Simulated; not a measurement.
# TmPt3, PBE: a self-consistent calculation at fixed positions

Program: an electronic-structure code (development build), plane waves with its own PAW datasets. The cell is a known structure type with other elements put in, then strained and with its atoms displaced. It was generated, and needn't be a real material.

## Input

Lengths are in Å, energies in eV and positions fractional. Keys for the starting density, mixing and convergence are left out.

```yaml
crystal:
  lattice:
    - [4.083777, 0.02616, 0.013049]
    - [0.02616, 4.11119, 0.008206]
    - [0.013049, 0.008206, 4.092876]
  atoms:
    - { symbol: Tm, position: [0.975053, 0.981237, 0.99489] }
    - { symbol: Pt, position: [0.986979, 0.509684, 0.486565] }
    - { symbol: Pt, position: [0.512509, 0.031027, 0.48402] }
    - { symbol: Pt, position: [0.489178, 0.530056, 0.977184] }
kpoints:
  mp_grid: { grid: [5, 5, 5], shift: [0.5, 0.5, 0.0] }
magnetization:
  spin_polarized: false
scf:
  occupations: { method: fermi_dirac }
  lower_state_search: "off"
hamiltonian:
  pseudopotentials: { kind: paw }
  xc: pbe
basis:
  ecutwfc: 420
```

## Result

- Free energy: -50483.2911 eV per cell, -12620.8228 eV per atom (its zero depends on the PAW datasets)
- Energy extrapolated to zero smearing: -50483.0238 eV per cell
- Valence electrons: 77
- k-points at the start of the run: 63
- Spin: not polarised

Electrons near each atom are the smooth valence density's integral over a sphere (radii in Å: Tm 1.40, Pt 1.40). The spheres may overlap, only waves up to 11 Å⁻¹ are summed, and the values aren't ionic charges.

| Atom | Electrons |
|---|---|
| Tm 1 | 21.16 |
| Pt 2 | 16.99 |
| Pt 3 | 16.99 |
| Pt 4 | 16.99 |

Long-wave Fourier components of the smooth valence density, as its integral over the cell times exp(-iG·r), in electrons:

| h k l | d, Å | Re | Im |
|---|---|---|---|
| 0 1 0 | 4.111 | 4.62 | 2.93 |
| 0 0 1 | 4.093 | 4.70 | 0.01 |
| 1 0 0 | 4.083 | 4.54 | 4.12 |
| 1 1 0 | 2.916 | 4.64 | 5.58 |
| 0 1 1 | 2.906 | 4.79 | 4.04 |
| 1 0 1 | 2.900 | 5.01 | -0.82 |
| 0 1 -1 | 2.895 | 5.77 | 6.30 |
| 1 0 -1 | 2.882 | 4.65 | 0.87 |
| 1 -1 0 | 2.879 | 4.73 | 0.56 |
| 1 1 1 | 2.383 | 37.7 | 3.68 |
| 1 1 -1 | 2.367 | 36.9 | -2.50 |
| 1 -1 1 | 2.357 | 36.9 | 7.76 |
| 1 -1 -1 | 2.353 | 37.8 | 1.63 |
| 0 2 0 | 2.055 | 30.5 | -3.08 |

This state isn't known to be the ground state.
